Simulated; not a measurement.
# La2Cu2Si2, r2SCAN: a self-consistent calculation at fixed positions

Program: an electronic-structure code (development build), plane waves with its own PAW datasets. The cell is a slab in vacuum. It was generated, and needn't be a real material.

## Input

Lengths are in Å, energies in eV and positions fractional. Keys for the starting density, mixing and convergence are left out.

```yaml
crystal:
  lattice:
    - [3.986352, 0.0, 0.0]
    - [-0.227969, -8.322239, 0.0]
    - [0.0, 0.0, 13.027519]
  atoms:
    - { symbol: La, position: [0.073953, 0.997556, 0.050698] }
    - { symbol: La, position: [0.096103, 0.493948, 0.045071] }
    - { symbol: Cu, position: [0.570058, 0.225128, 0.134642], spin: 1.0 }
    - { symbol: Cu, position: [0.099045, 0.720402, 0.23496], spin: 1.0 }
    - { symbol: Si, position: [0.586136, 0.73139, 0.145748] }
    - { symbol: Si, position: [0.111558, 0.226246, 0.239899] }
kpoints:
  mp_grid: { grid: [5, 2, 1], shift: [0.5, 0.0, 0.0] }
magnetization:
  spin_polarized: true
scf:
  occupations: { method: methfessel_paxton, width: 0.0361 }
hamiltonian:
  pseudopotentials: { kind: paw }
  xc: r2scan
basis:
  ecutwfc: 500
```

## Result

- Free energy: -27066.2287 eV per cell, -4511.0381 eV per atom (its zero depends on the PAW datasets)
- Energy extrapolated to zero smearing: -27066.2287 eV per cell
- Valence electrons: 68
- k-points at the start of the run: 6
- Spin: collinear
- Total spin moment of the cell: about 1.6 μB

Electrons near each atom are the smooth valence density's integral over a sphere (radii in Å: La 1.40, Cu 1.40, Si 1.40). The spheres may overlap, only waves up to 11 Å⁻¹ are summed, and the values aren't ionic charges. The spin moments are the program's own, from other spheres that don't overlap.

| Atom | Electrons | Spin moment, μB |
|---|---|---|
| La 1 | 8.15 | 0.14 |
| La 2 | 8.15 | 0.07 |
| Cu 3 | 18.58 | 0.09 |
| Cu 4 | 18.42 | 0.00 |
| Si 5 | 3.32 | 0.00 |
| Si 6 | 2.99 | 0.19 |

Long-wave Fourier components of the smooth valence density, as its integral over the cell times exp(-iG·r), in electrons:

| h k l | d, Å | Re | Im |
|---|---|---|---|
| 0 0 1 | 13.027 | 36.2 | -45.7 |
| 0 1 0 | 8.322 | -0.39 | -0.37 |
| 0 1 1 | 7.013 | 4.88 | -7.77 |
| 0 1 -1 | 7.013 | -2.37 | -9.25 |
| 0 0 2 | 6.514 | -9.56 | -34.5 |
| 0 1 2 | 5.129 | -9.21 | -15.0 |
| 0 1 -2 | 5.129 | 13.6 | -10.6 |
| 0 0 3 | 4.343 | -13.0 | -2.80 |
| 0 2 0 | 4.161 | -22.8 | -11.5 |
| 1 0 0 | 3.985 | 7.88 | -8.47 |
| 0 2 1 | 3.964 | -12.5 | 22.5 |
| 0 2 -1 | 3.964 | 8.10 | -29.8 |
| 0 1 3 | 3.850 | -23.2 | 2.83 |
| 0 1 -3 | 3.850 | 20.1 | 11.3 |

This state isn't known to be the ground state.
